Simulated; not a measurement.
# EuO3, a composed functional: a self-consistent calculation at fixed positions

Program: an electronic-structure code (development build), plane waves with its own PAW datasets. The system is an isolated atom, molecule or cluster in a periodic box.

## Input

Lengths are in Å, energies in eV and positions fractional. Keys for the starting density, mixing and convergence are left out.

```yaml
crystal:
  lattice:
    - [15.155471, 0.0, 0.0]
    - [0.0, 15.155471, 0.0]
    - [0.0, 0.0, 15.155471]
  atoms:
    - { symbol: Eu, position: [0.5, 0.5, 0.5], spin: 7 }
    - { symbol: O, position: [0.656467543, 0.5, 0.5] }
    - { symbol: O, position: [0.421766228, 0.635504867, 0.5] }
    - { symbol: O, position: [0.421766228, 0.364495133, 0.5] }
kpoints:
  mp_grid: { grid: [1, 1, 1], shift: [0, 0, 0] }
magnetization:
  spin_polarized: true
scf:
  occupations: { method: fermi_dirac, width: 0.0128 }
hamiltonian:
  pseudopotentials: { kind: paw }
  xc:
    exchange: pbe
    correlation: pbe
    exx: { coeff: 0.346, omega: 0.152 }
basis:
  ecutwfc: 420
```

## Result

- Free energy: -10462.4197 eV per cell, -2615.6049 eV per atom (its zero depends on the PAW datasets)
- Valence electrons: 35
- Spin: collinear
- Total spin moment of the cell: about 3.0 μB

Electrons near each atom are the smooth valence density's integral over a sphere (radii in Å: Eu 1.40, O 0.95). The spheres may overlap, only waves up to 11 Å⁻¹ are summed, and the values aren't ionic charges. The spin moments are the program's own, from other spheres that don't overlap.

| Atom | Electrons | Spin moment, μB |
|---|---|---|
| Eu 1 | 14.47 | 6.04 |
| O 2 | 5.34 | -0.97 |
| O 3 | 5.34 | -0.97 |
| O 4 | 5.34 | -0.97 |

Long-wave Fourier components of the smooth valence density, as its integral over the cell times exp(-iG·r), in electrons:

| h k l | d, Å | Re | Im |
|---|---|---|---|
| 0 0 1 | 15.155 | -34.4 | 0.00 |
| 0 1 0 | 15.155 | -30.0 | 0.00 |
| 1 0 0 | 15.155 | -30.0 | -0.73 |
| 0 1 1 | 10.716 | 29.4 | 0.00 |
| 0 1 -1 | 10.716 | 29.4 | 0.00 |
| 1 0 1 | 10.716 | 29.4 | 0.71 |
| 1 0 -1 | 10.716 | 29.4 | 0.71 |
| 1 1 0 | 10.716 | 25.6 | -1.35 |
| 1 -1 0 | 10.716 | 25.6 | -1.35 |
| 1 1 1 | 8.750 | -25.2 | 1.32 |
| 1 1 -1 | 8.750 | -25.2 | 1.32 |
| 1 -1 1 | 8.750 | -25.2 | 1.32 |
| 1 -1 -1 | 8.750 | -25.2 | 1.32 |
| 0 0 2 | 7.578 | 32.5 | 0.01 |

This state isn't known to be the ground state.
